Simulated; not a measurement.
# Br6Cs2Lu, r2SCAN: a self-consistent calculation at fixed positions

Program: an electronic-structure code (development build), plane waves with its own PAW datasets. The cell is disordered. It was generated, and needn't be a real material.

## Input

Lengths are in Å, energies in eV and positions fractional. Keys for the starting density, mixing and convergence are left out.

```yaml
crystal:
  lattice:
    - [6.7546, -0.305585, -0.916979]
    - [-1.202018, 7.146046, 0.693179]
    - [0.772947, -0.315327, 7.631282]
  atoms:
    - { symbol: Br, position: [0.362345, 0.985545, 0.701129] }
    - { symbol: Br, position: [0.908972, 0.184876, 0.872889] }
    - { symbol: Br, position: [0.105125, 0.381428, 0.174015] }
    - { symbol: Br, position: [0.534922, 0.376753, 0.68572] }
    - { symbol: Br, position: [0.65525, 0.766018, 0.669728] }
    - { symbol: Br, position: [0.142952, 0.253641, 0.558961] }
    - { symbol: Cs, position: [0.214048, 0.908663, 0.148506] }
    - { symbol: Cs, position: [0.631619, 0.529131, 0.130999] }
    - { symbol: Lu, position: [0.74944, 0.057242, 0.350102] }
kpoints:
  mp_grid: { grid: [3, 3, 3], shift: [0.5, 0.5, 0.5] }
magnetization:
  spin_polarized: false
scf:
  occupations: { method: gaussian, width: 0.0703 }
  lower_state_search: "off"
hamiltonian:
  pseudopotentials: { kind: paw }
  xc: r2scan
basis:
  ecutwfc: 500
```

## Result

- Free energy: -42876.4055 eV per cell, -4764.0451 eV per atom (its zero depends on the PAW datasets)
- Energy extrapolated to zero smearing: -42876.3948 eV per cell
- Valence electrons: 85
- k-points at the start of the run: 14
- Spin: not polarised

Electrons near each atom are the smooth valence density's integral over a sphere (radii in Å: Br 1.40, Cs 1.40, Lu 1.40). The spheres may overlap, only waves up to 11 Å⁻¹ are summed, and the values aren't ionic charges.

| Atom | Electrons |
|---|---|
| Br 1 | 6.00 |
| Br 2 | 6.00 |
| Br 3 | 6.07 |
| Br 4 | 6.00 |
| Br 5 | 5.98 |
| Br 6 | 6.02 |
| Cs 7 | 6.67 |
| Cs 8 | 6.67 |
| Lu 9 | 22.50 |

Long-wave Fourier components of the smooth valence density, as its integral over the cell times exp(-iG·r), in electrons:

| h k l | d, Å | Re | Im |
|---|---|---|---|
| 0 0 1 | 7.669 | -10.1 | -11.5 |
| 0 1 0 | 7.097 | 20.3 | -16.3 |
| 1 0 0 | 6.654 | -2.55 | 17.4 |
| 1 -1 0 | 5.492 | 0.76 | 20.2 |
| 0 1 1 | 5.293 | -15.4 | -3.22 |
| 0 1 -1 | 5.129 | -10.9 | 14.4 |
| 1 0 -1 | 5.088 | -6.69 | -1.99 |
| 1 0 1 | 4.966 | 15.5 | -17.4 |
| 1 -1 -1 | 4.562 | -13.2 | -20.4 |
| 1 1 0 | 4.397 | 6.14 | 1.66 |
| 1 -1 1 | 4.374 | 13.0 | -4.52 |
| 0 0 2 | 3.834 | -15.2 | -0.97 |
| 1 1 1 | 3.820 | 18.5 | -19.9 |
| 1 1 -1 | 3.809 | -10.3 | -6.42 |

This state isn't known to be the ground state.
